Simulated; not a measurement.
# CrTbO3, PBE: a self-consistent calculation at fixed positions

Program: an electronic-structure code (development build), plane waves with its own PAW datasets. The cell is a known structure type with other elements put in, then strained and with its atoms displaced. It was generated, and needn't be a real material.

## Input

Lengths are in Å, energies in eV and positions fractional. Keys for the starting density, mixing and convergence are left out.

```yaml
crystal:
  lattice:
    - [3.895982, -0.062509, -0.013448]
    - [-0.062509, 3.879854, 0.006445]
    - [-0.013448, 0.006445, 3.86981]
  atoms:
    - { symbol: Cr, position: [0.494509, 0.512307, 0.518766] }
    - { symbol: Tb, position: [0.991319, 0.011714, 0.999256] }
    - { symbol: O, position: [0.48025, 0.49326, 0.990055] }
    - { symbol: O, position: [0.006974, 0.51938, 0.496834] }
    - { symbol: O, position: [0.514125, 0.010481, 0.515396] }
kpoints:
  mp_grid: { grid: [5, 5, 5], shift: [0.0, 0.0, 0.0] }
magnetization:
  spin_polarized: false
scf:
  occupations: { method: fermi_dirac }
  lower_state_search: "off"
hamiltonian:
  pseudopotentials: { kind: paw }
  xc: pbe
basis:
  ecutwfc: 420
```

## Result

- Free energy: -15023.1711 eV per cell, -3004.6342 eV per atom (its zero depends on the PAW datasets)
- Energy extrapolated to zero smearing: -15022.7218 eV per cell
- Valence electrons: 51
- k-points at the start of the run: 63
- Spin: not polarised

Electrons near each atom are the smooth valence density's integral over a sphere (radii in Å: Cr 1.40, Tb 1.40, O 0.95). The spheres may overlap, only waves up to 11 Å⁻¹ are summed, and the values aren't ionic charges.

| Atom | Electrons |
|---|---|
| Cr 1 | 14.56 |
| Tb 2 | 16.71 |
| O 3 | 5.70 |
| O 4 | 5.68 |
| O 5 | 5.69 |

Long-wave Fourier components of the smooth valence density, as the integral over the cell of the density times exp(-iG·r), in electrons:

| h k l | d, Å | Re | Im |
|---|---|---|---|
| 1 0 0 | 3.894 | -1.99 | -0.02 |
| 0 1 0 | 3.878 | -2.01 | -0.12 |
| 0 0 1 | 3.870 | -1.96 | 2.03 |
| 1 -1 0 | 2.793 | 15.4 | 2.52 |
| 1 0 -1 | 2.754 | 15.3 | 1.93 |
| 0 1 1 | 2.744 | 15.2 | -2.64 |
| 1 0 1 | 2.736 | 15.3 | -1.55 |
| 0 1 -1 | 2.735 | 15.2 | -1.13 |
| 1 1 0 | 2.705 | 15.2 | 1.46 |
| 1 -1 -1 | 2.273 | 12.4 | -0.08 |
| 1 -1 1 | 2.257 | 12.0 | 1.68 |
| 1 1 -1 | 2.220 | 11.8 | -1.26 |
| 1 1 1 | 2.214 | 11.7 | 0.48 |
| 2 0 0 | 1.947 | 22.3 | 1.20 |

This state isn't known to be the ground state. Spin polarisation was switched off, and a magnetic state may lie much lower.
